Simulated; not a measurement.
# Ba2MnSe2O6, PBE: a self-consistent calculation at fixed positions

Program: an electronic-structure code (development build), plane waves with its own PAW datasets. The cell is a known structure type with other elements put in, then strained and with its atoms displaced. It was generated, and needn't be a real material.

## Input

Lengths are in Å, energies in eV and positions fractional. Keys for the starting density, mixing and convergence are left out.

```yaml
crystal:
  lattice:
    - [2.76344, 4.757765, -0.082763]
    - [-2.991815, 4.889617, -0.229444]
    - [0.238671, -3.415543, 6.437125]
  atoms:
    - { symbol: Ba, position: [0.182689, 0.198398, 0.564248] }
    - { symbol: Ba, position: [0.793224, 0.782033, 0.410292] }
    - { symbol: Mn, position: [0.991531, 0.022394, 0.994082] }
    - { symbol: Se, position: [0.63925, 0.627026, 0.876725] }
    - { symbol: Se, position: [0.361544, 0.359054, 0.099591] }
    - { symbol: O, position: [0.757853, 0.300517, 0.765389] }
    - { symbol: O, position: [0.727608, 0.753086, 0.765103] }
    - { symbol: O, position: [0.272339, 0.76956, 0.78452] }
    - { symbol: O, position: [0.289135, 0.699186, 0.239363] }
    - { symbol: O, position: [0.736223, 0.239703, 0.225002] }
    - { symbol: O, position: [0.268652, 0.217437, 0.236125] }
kpoints:
  mp_grid: { grid: [4, 4, 3], shift: [0.5, 0.0, 0.5] }
magnetization:
  spin_polarized: false
scf:
  occupations: { method: fermi_dirac }
  lower_state_search: "off"
hamiltonian:
  pseudopotentials: { kind: paw }
  xc: pbe
basis:
  ecutwfc: 420
```

## Result

- Free energy: -30136.6659 eV per cell, -2739.6969 eV per atom (its zero depends on the PAW datasets)
- Energy extrapolated to zero smearing: -30136.5225 eV per cell
- Valence electrons: 103
- k-points at the start of the run: 24
- Spin: not polarised

Electrons near each atom are the smooth valence density's integral over a sphere (radii in Å: Ba 1.40, Mn 1.40, Se 1.40, O 0.95). The spheres may overlap, only waves up to 11 Å⁻¹ are summed, and the values aren't ionic charges.

| Atom | Electrons |
|---|---|
| Ba 1 | 7.40 |
| Ba 2 | 7.38 |
| Mn 3 | 14.29 |
| Se 4 | 17.61 |
| Se 5 | 16.32 |
| O 6 | 5.91 |
| O 7 | 5.86 |
| O 8 | 5.73 |
| O 9 | 5.77 |
| O 10 | 5.68 |
| O 11 | 5.66 |

Long-wave Fourier components of the smooth valence density, as its integral over the cell times exp(-iG·r), in electrons:

| h k l | d, Å | Re | Im |
|---|---|---|---|
| 0 0 1 | 6.318 | 26.4 | 0.89 |
| 0 1 0 | 4.775 | -2.94 | -2.37 |
| 1 1 -1 | 4.736 | -4.27 | -0.51 |
| 1 0 0 | 4.701 | -3.72 | 1.15 |
| 0 1 -1 | 4.590 | 14.4 | -1.25 |
| 1 0 -1 | 4.293 | 14.1 | -1.02 |
| 1 1 0 | 4.187 | 9.50 | -5.58 |
| 1 1 -2 | 3.486 | -21.5 | 2.80 |
| 1 0 1 | 3.403 | -20.0 | 0.53 |
| 0 1 1 | 3.327 | -19.1 | -3.97 |
| 0 0 2 | 3.159 | -7.94 | 2.92 |
| 0 1 -2 | 3.144 | 35.2 | -4.27 |
| 1 0 -2 | 2.970 | 32.8 | -2.99 |
| 1 1 1 | 2.892 | 32.2 | 1.34 |

This state isn't known to be the ground state.
